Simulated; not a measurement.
# Se2Br6, PBE: a self-consistent calculation at fixed positions

Program: an electronic-structure code (development build), plane waves with its own PAW datasets. The cell is a known structure type with other elements put in, then strained and with its atoms displaced. It was generated, and needn't be a real material.

## Input

Lengths are in Å, energies in eV and positions fractional. Keys for the starting density, mixing and convergence are left out.

```yaml
crystal:
  lattice:
    - [3.8343, 6.699146, -0.098902]
    - [-3.881596, 6.726452, -0.012258]
    - [-0.049171, -0.036422, 4.371604]
  atoms:
    - { symbol: Se, position: [0.323189, 0.345266, 0.267872] }
    - { symbol: Se, position: [0.675067, 0.657945, 0.747528] }
    - { symbol: Br, position: [0.393101, 0.911434, 0.25109] }
    - { symbol: Br, position: [0.086142, 0.305356, 0.736817] }
    - { symbol: Br, position: [0.69853, 0.389106, 0.246821] }
    - { symbol: Br, position: [0.61797, 0.083301, 0.735099] }
    - { symbol: Br, position: [0.902738, 0.697559, 0.234417] }
    - { symbol: Br, position: [0.302209, 0.608226, 0.737852] }
kpoints:
  mp_grid: { grid: [3, 3, 4], shift: [0.5, 0.0, 0.0] }
magnetization:
  spin_polarized: false
scf:
  occupations: { method: cold, width: 0.0207 }
  lower_state_search: "off"
hamiltonian:
  pseudopotentials: { kind: paw }
  xc: pbe
basis:
  ecutwfc: 420
```

## Result

- Free energy: -27634.3570 eV per cell, -3454.2946 eV per atom (its zero depends on the PAW datasets)
- Energy extrapolated to zero smearing: -27634.3569 eV per cell
- Valence electrons: 74
- k-points at the start of the run: 19
- Spin: not polarised

Electrons near each atom are the smooth valence density's integral over a sphere (radii in Å: Se 1.40, Br 1.40). The spheres may overlap, only waves up to 11 Å⁻¹ are summed, and the values aren't ionic charges.

| Atom | Electrons |
|---|---|
| Se 1 | 14.42 |
| Se 2 | 14.43 |
| Br 3 | 5.89 |
| Br 4 | 5.89 |
| Br 5 | 5.88 |
| Br 6 | 5.89 |
| Br 7 | 5.88 |
| Br 8 | 5.88 |

Long-wave Fourier components of the smooth valence density, as its integral over the cell times exp(-iG·r), in electrons:

| h k l | d, Å | Re | Im |
|---|---|---|---|
| 1 1 0 | 6.712 | -17.3 | -0.05 |
| 0 1 0 | 6.710 | -18.8 | 0.28 |
| 1 0 0 | 6.667 | -15.8 | 0.59 |
| 0 0 1 | 4.370 | -2.29 | 0.05 |
| 1 2 0 | 3.883 | 15.7 | -0.52 |
| 2 1 0 | 3.858 | 15.3 | -0.30 |
| 1 -1 0 | 3.857 | 15.4 | 0.91 |
| 1 0 -1 | 3.703 | 15.9 | 1.35 |
| 1 1 -1 | 3.691 | -13.4 | -1.17 |
| 0 1 1 | 3.681 | -12.9 | 1.63 |
| 0 1 -1 | 3.643 | 14.2 | 1.41 |
| 1 1 1 | 3.635 | 14.7 | -0.99 |
| 1 0 1 | 3.609 | -13.8 | 1.67 |
| 2 2 0 | 3.356 | -12.2 | 0.42 |

This state isn't known to be the ground state.
